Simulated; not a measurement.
# Br6TeCs2, PBE: a self-consistent calculation at fixed positions

Program: an electronic-structure code (development build), plane waves with its own PAW datasets. The cell matches entry 7222860 of the Crystallography Open Database, at 1.042 times its volume per atom.

## Input

Lengths are in Å, energies in eV and positions fractional. Keys for the starting density, mixing and convergence are left out.

```yaml
crystal:
  lattice:
    - [0.0, 5.511521, 5.511521]
    - [5.511521, 0.0, 5.511521]
    - [5.511521, 5.511521, 0.0]
  atoms:
    - { symbol: Br, position: [0.7514, 0.2486, 0.2486] }
    - { symbol: Br, position: [0.2486, 0.7514, 0.2486] }
    - { symbol: Br, position: [0.2486, 0.7514, 0.7514] }
    - { symbol: Br, position: [0.7514, 0.2486, 0.7514] }
    - { symbol: Br, position: [0.2486, 0.2486, 0.7514] }
    - { symbol: Br, position: [0.7514, 0.7514, 0.2486] }
    - { symbol: Te, position: [0.0, 0.0, 0.0] }
    - { symbol: Cs, position: [0.25, 0.25, 0.25] }
    - { symbol: Cs, position: [0.75, 0.75, 0.75] }
kpoints:
  mp_grid: { grid: [3, 3, 3], shift: [0.0, 0.0, 0.0] }
magnetization:
  spin_polarized: false
scf:
  occupations: { method: fermi_dirac }
  lower_state_search: "off"
hamiltonian:
  pseudopotentials: { kind: paw }
  xc: pbe
basis:
  ecutwfc: 420
```

## Result

- Free energy: -35030.4968 eV per cell, -3892.2774 eV per atom (its zero depends on the PAW datasets)
- Energy extrapolated to zero smearing: -35030.4968 eV per cell
- Valence electrons: 76
- k-points at the start of the run: 4
- Spin: not polarised

Electrons near each atom are the smooth valence density's integral over a sphere (radii in Å: Br 1.40, Te 1.40, Cs 1.40). The spheres may overlap, only waves up to 11 Å⁻¹ are summed, and the values aren't ionic charges.

| Atom | Electrons |
|---|---|
| Br 1 | 6.04 |
| Br 2 | 6.04 |
| Br 3 | 6.04 |
| Br 4 | 6.04 |
| Br 5 | 6.04 |
| Br 6 | 6.04 |
| Te 7 | 13.78 |
| Cs 8 | 6.68 |
| Cs 9 | 6.68 |

Long-wave Fourier components of the smooth valence density, as its integral over the cell times exp(-iG·r), in electrons:

| h k l | d, Å | Re | Im |
|---|---|---|---|
| 0 0 1 | 6.364 | 14.0 | 0.00 |
| 0 1 0 | 6.364 | 14.0 | 0.00 |
| 1 0 0 | 6.364 | 14.0 | 0.00 |
| 1 1 1 | 6.364 | 14.0 | 0.00 |
| 0 1 1 | 5.511 | 11.5 | 0.00 |
| 1 0 1 | 5.511 | 11.5 | 0.00 |
| 1 1 0 | 5.511 | 11.5 | 0.00 |
| 1 2 1 | 3.897 | 11.7 | 0.00 |
| 2 1 1 | 3.897 | 11.7 | 0.00 |
| 0 1 -1 | 3.897 | 11.7 | 0.00 |
| 1 0 -1 | 3.897 | 11.7 | 0.00 |
| 1 1 2 | 3.897 | 11.7 | 0.00 |
| 1 -1 0 | 3.897 | 11.7 | 0.00 |
| 0 1 2 | 3.324 | 9.92 | 0.00 |

This state isn't known to be the ground state.
